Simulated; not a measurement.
# BiF3, a composed functional: a self-consistent calculation at fixed positions

Program: an electronic-structure code (development build), plane waves with its own PAW datasets. The cell matches entry 1534377 of the Crystallography Open Database, at 0.976 times its volume per atom.

## Input

Lengths are in Å, energies in eV and positions fractional. Keys for the starting density, mixing and convergence are left out.

```yaml
crystal:
  lattice:
    - [0.0, 2.906728, 2.906728]
    - [2.906728, 0.0, 2.906728]
    - [2.906728, 2.906728, 0.0]
  atoms:
    - { symbol: Bi, position: [0.0, 0.0, 0.0] }
    - { symbol: F, position: [0.5, 0.5, 0.5] }
    - { symbol: F, position: [0.25, 0.25, 0.25] }
    - { symbol: F, position: [0.75, 0.75, 0.75] }
kpoints:
  mp_grid: { grid: [3, 3, 3], shift: [0, 0, 0] }
magnetization:
  spin_polarized: false
scf:
  occupations: { method: fermi_dirac, width: 0.0416 }
hamiltonian:
  pseudopotentials: { kind: paw }
  xc:
    exchange: hjs_pbesol
    correlation: pbesol
    exx: { coeff: 0.266, omega: 0.28 }
basis:
  ecutwfc: 420
```

## Result

The hybrid ran on the mesh above. Its free energy and density were then corrected to a 5×5×5 mesh, by adding the change that a PBEsol run showed between the two meshes.

- Free energy: -14696.3163 eV per cell, -3674.0791 eV per atom (its zero depends on the PAW datasets)
- Valence electrons: 36
- k-points at the start of the run: 4
- Spin: not polarised

Electrons near each atom are the smooth valence density's integral over a sphere (radii in Å: Bi 1.40, F 0.96). The spheres may overlap, only waves up to 11 Å⁻¹ are summed, and the values aren't ionic charges.

| Atom | Electrons |
|---|---|
| Bi 1 | 12.18 |
| F 2 | 6.70 |
| F 3 | 6.72 |
| F 4 | 6.72 |

Long-wave Fourier components of the smooth valence density, as its integral over the cell times exp(-iG·r), in electrons:

| h k l | d, Å | Re | Im |
|---|---|---|---|
| 0 0 1 | 3.356 | 2.71 | 0.00 |
| 0 1 0 | 3.356 | 2.71 | 0.00 |
| 1 0 0 | 3.356 | 2.71 | 0.00 |
| 1 1 1 | 3.356 | 2.71 | 0.00 |
| 0 1 1 | 2.907 | 2.17 | 0.00 |
| 1 0 1 | 2.907 | 2.17 | 0.00 |
| 1 1 0 | 2.907 | 2.17 | 0.00 |
| 0 1 -1 | 2.055 | 17.1 | 0.00 |
| 1 0 -1 | 2.055 | 17.1 | 0.00 |
| 1 1 2 | 2.055 | 17.1 | 0.00 |
| 1 2 1 | 2.055 | 17.1 | 0.00 |
| 1 -1 0 | 2.055 | 17.1 | 0.00 |
| 2 1 1 | 2.055 | 17.1 | 0.00 |
| 1 1 -1 | 1.753 | 0.10 | 0.00 |

This state isn't known to be the ground state.
